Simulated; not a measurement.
# ReF6YSr2, PBE +U: a self-consistent calculation at fixed positions

Program: an electronic-structure code (development build), plane waves with its own PAW datasets. The cell is a known structure type with other elements put in, then strained and with its atoms displaced. It was generated, and needn't be a real material.

## Input

Lengths are in Å, energies in eV and positions fractional. Keys for the starting density, mixing and convergence are left out.

```yaml
crystal:
  lattice:
    - [0.013733, 4.255203, 4.005467]
    - [4.165917, -0.05296, 4.072159]
    - [4.301316, 4.457294, -0.188358]
  atoms:
    - { symbol: Re, position: [0.028731, 0.941156, 0.052137] }
    - { symbol: F, position: [0.705921, 0.269386, 0.259269] }
    - { symbol: F, position: [0.231711, 0.736847, 0.253094] }
    - { symbol: F, position: [0.263285, 0.735277, 0.761902] }
    - { symbol: F, position: [0.75177, 0.258282, 0.721494] }
    - { symbol: F, position: [0.252619, 0.226842, 0.765285] }
    - { symbol: F, position: [0.749979, 0.787049, 0.224059] }
    - { symbol: "Y", position: [0.527708, 0.49539, 0.522887] }
    - { symbol: Sr, position: [0.234176, 0.275772, 0.251027] }
    - { symbol: Sr, position: [0.674168, 0.761317, 0.789726] }
kpoints:
  mp_grid: { grid: [4, 4, 4], shift: [0.0, 0.5, 0.5] }
magnetization:
  spin_polarized: false
scf:
  occupations: { method: fermi_dirac }
  lower_state_search: "off"
hamiltonian:
  pseudopotentials: { kind: paw }
  xc: pbe
  hubbard:
    projectors: all-electron-ortho-atomic
    sites: [{ species: "Y", l: d, u_eff: 7.4 }]
basis:
  ecutwfc: 420
```

## Result

- Free energy: -26649.3780 eV per cell, -2664.9378 eV per atom (its zero depends on the PAW datasets)
- Energy extrapolated to zero smearing: -26649.2865 eV per cell
- Valence electrons: 88
- k-points at the start of the run: 32
- Spin: not polarised

Electrons near each atom are the smooth valence density's integral over a sphere (radii in Å: Re 1.40, F 0.96, Y 1.40, Sr 1.40). The spheres may overlap, only waves up to 11 Å⁻¹ are summed, and the values aren't ionic charges.

| Atom | Electrons |
|---|---|
| Re 1 | 14.60 |
| F 2 | 6.76 |
| F 3 | 6.91 |
| F 4 | 6.81 |
| F 5 | 6.83 |
| F 6 | 6.75 |
| F 7 | 6.89 |
| Y 8 | 9.47 |
| Sr 9 | 8.08 |
| Sr 10 | 8.12 |

Eigenvalues of the Hubbard occupation matrices (for one spin):

- Y 8 4d: 0.10 0.11 0.12 0.16 0.18

Long-wave Fourier components of the smooth valence density, as its integral over the cell times exp(-iG·r), in electrons:

| h k l | d, Å | Re | Im |
|---|---|---|---|
| 0 0 1 | 5.101 | 5.74 | -3.03 |
| 0 1 0 | 4.890 | 2.79 | 4.02 |
| 1 1 1 | 4.806 | 7.90 | 0.57 |
| 1 0 0 | 4.794 | -0.07 | -1.75 |
| 1 0 1 | 4.375 | 15.9 | -10.9 |
| 0 1 1 | 4.224 | 17.9 | 4.78 |
| 1 1 0 | 4.126 | 17.8 | 1.36 |
| 0 1 -1 | 3.095 | 11.0 | 8.68 |
| 1 1 2 | 3.091 | 11.3 | -8.73 |
| 1 0 -1 | 2.993 | 10.8 | 2.92 |
| 1 -1 0 | 2.989 | 9.90 | -3.04 |
| 2 1 1 | 2.917 | 9.42 | -2.75 |
| 1 2 1 | 2.912 | 10.7 | 2.25 |
| 1 0 2 | 2.693 | 6.44 | -3.13 |

This state isn't known to be the ground state.
